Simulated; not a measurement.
# Zn8Br4O4, LDA: a self-consistent calculation at fixed positions

Program: an electronic-structure code (development build), plane waves with its own PAW datasets. The cell is a known structure type with other elements put in, then strained and with its atoms displaced. It was generated, and needn't be a real material.

## Input

Lengths are in Å, energies in eV and positions fractional. Keys for the starting density, mixing and convergence are left out.

```yaml
crystal:
  lattice:
    - [6.346631, 0.000572, -0.067577]
    - [0.000689, 7.320344, -0.042004]
    - [-0.065408, -0.033744, 5.891386]
  atoms:
    - { symbol: Zn, position: [0.386592, 0.35372, 0.679297] }
    - { symbol: Zn, position: [0.608798, 0.689612, 0.149404] }
    - { symbol: Zn, position: [0.105867, 0.825547, 0.147977] }
    - { symbol: Zn, position: [0.891018, 0.153508, 0.684427] }
    - { symbol: Zn, position: [0.023093, 0.443077, 0.331671] }
    - { symbol: Zn, position: [0.937814, 0.550161, 0.841996] }
    - { symbol: Zn, position: [0.46279, 0.947492, 0.825787] }
    - { symbol: Zn, position: [0.504505, 0.008742, 0.363317] }
    - { symbol: Br, position: [0.574102, 0.613327, 0.629865] }
    - { symbol: Br, position: [0.45522, 0.364229, 0.117914] }
    - { symbol: Br, position: [0.93026, 0.128305, 0.138455] }
    - { symbol: Br, position: [0.097708, 0.88073, 0.601132] }
    - { symbol: O, position: [0.109418, 0.377994, 0.629219] }
    - { symbol: O, position: [0.947262, 0.62854, 0.128318] }
    - { symbol: O, position: [0.409342, 0.873988, 0.141548] }
    - { symbol: O, position: [0.576706, 0.125186, 0.594284] }
kpoints:
  mp_grid: { grid: [3, 3, 3], shift: [0.0, 0.5, 0.0] }
magnetization:
  spin_polarized: false
scf:
  occupations: { method: fermi_dirac }
  lower_state_search: "off"
hamiltonian:
  pseudopotentials: { kind: paw }
  xc: lda
basis:
  ecutwfc: 420
```

## Result

- Free energy: -38965.2535 eV per cell, -2435.3283 eV per atom (its zero depends on the PAW datasets)
- Energy extrapolated to zero smearing: -38965.1719 eV per cell
- Valence electrons: 148
- k-points at the start of the run: 14
- Spin: not polarised

Electrons near each atom are the smooth valence density's integral over a sphere (radii in Å: Zn 1.40, Br 1.40, O 0.95). The spheres may overlap, only waves up to 11 Å⁻¹ are summed, and the values aren't ionic charges.

| Atom | Electrons |
|---|---|
| Zn 1 | 11.86 |
| Zn 2 | 11.50 |
| Zn 3 | 11.95 |
| Zn 4 | 11.25 |
| Zn 5 | 11.67 |
| Zn 6 | 11.69 |
| Zn 7 | 11.39 |
| Zn 8 | 12.71 |
| Br 9 | 6.19 |
| Br 10 | 6.11 |
| Br 11 | 6.14 |
| Br 12 | 6.14 |
| O 13 | 5.69 |
| O 14 | 5.79 |
| O 15 | 5.79 |
| O 16 | 5.76 |

Long-wave Fourier components of the smooth valence density, as its integral over the cell times exp(-iG·r), in electrons:

| h k l | d, Å | Re | Im |
|---|---|---|---|
| 0 1 0 | 7.320 | 1.20 | 4.04 |
| 1 0 0 | 6.346 | -1.12 | -1.72 |
| 0 0 1 | 5.890 | 0.72 | 1.49 |
| 1 -1 0 | 4.795 | -22.4 | 0.49 |
| 1 1 0 | 4.795 | -22.8 | -4.88 |
| 0 1 -1 | 4.615 | -24.8 | 25.6 |
| 0 1 1 | 4.563 | 18.6 | 22.1 |
| 1 0 -1 | 4.364 | 4.46 | 5.03 |
| 1 0 1 | 4.271 | 2.26 | 0.08 |
| 1 1 -1 | 3.763 | 9.21 | -11.8 |
| 1 -1 -1 | 3.735 | 6.64 | -16.4 |
| 1 -1 1 | 3.702 | -2.69 | -7.39 |
| 1 1 1 | 3.676 | -4.79 | -7.09 |
| 0 2 0 | 3.660 | 13.1 | 6.72 |

This state isn't known to be the ground state.
